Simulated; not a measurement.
# PB, LC-ωPBE: a self-consistent calculation at fixed positions

Program: an electronic-structure code (development build), plane waves with its own PAW datasets. The cell matches entry 1541726 of the Crystallography Open Database, at 1.003 times its volume per atom.

## Input

Lengths are in Å, energies in eV and positions fractional. Keys for the starting density, mixing and convergence are left out.

```yaml
crystal:
  lattice:
    - [0.0, 2.277508, 2.277508]
    - [2.277508, 0.0, 2.277508]
    - [2.277508, 2.277508, 0.0]
  atoms:
    - { symbol: P, position: [0.25, 0.25, 0.25] }
    - { symbol: B, position: [0.0, 0.0, 0.0] }
kpoints:
  mp_grid: { grid: [4, 4, 4], shift: [0, 0, 0] }
magnetization:
  spin_polarized: false
scf:
  occupations: { method: gaussian, width: 0.0252 }
hamiltonian:
  pseudopotentials: { kind: paw }
  xc: lc_wpbe
basis:
  ecutwfc: 420
```

## Result

The hybrid ran on the mesh above. Its free energy and density were then corrected to a 7×7×7 mesh, by adding the change that a PBE run showed between the two meshes.

- Free energy: -914.3446 eV per cell, -457.1723 eV per atom (its zero depends on the PAW datasets)
- Valence electrons: 8
- k-points at the start of the run: 8
- Spin: not polarised

Electrons near each atom are the smooth valence density's integral over a sphere (radii in Å: P 1.39, B 1.15). The spheres may overlap, only waves up to 11 Å⁻¹ are summed, and the values aren't ionic charges.

| Atom | Electrons |
|---|---|
| P 1 | 5.19 |
| B 2 | 3.27 |

Long-wave Fourier components of the smooth valence density, as its integral over the cell times exp(-iG·r), in electrons:

| h k l | d, Å | Re | Im |
|---|---|---|---|
| 0 0 1 | 2.630 | 1.19 | -1.28 |
| 0 1 0 | 2.630 | 1.19 | -1.28 |
| 1 0 0 | 2.630 | 1.19 | -1.28 |
| 1 1 1 | 2.630 | 1.19 | 1.28 |
| 0 1 1 | 2.277 | 0.03 | 0.00 |
| 1 0 1 | 2.277 | 0.03 | 0.00 |
| 1 1 0 | 2.277 | 0.03 | 0.00 |
| 1 1 -1 | 1.373 | -0.11 | 0.28 |
| 1 2 0 | 1.373 | -0.11 | -0.28 |
| 2 1 0 | 1.373 | -0.11 | -0.28 |
| 2 2 1 | 1.373 | -0.11 | 0.28 |
| 0 1 2 | 1.373 | -0.11 | -0.28 |
| 0 2 1 | 1.373 | -0.11 | -0.28 |
| 1 0 2 | 1.373 | -0.11 | -0.28 |

This state isn't known to be the ground state.
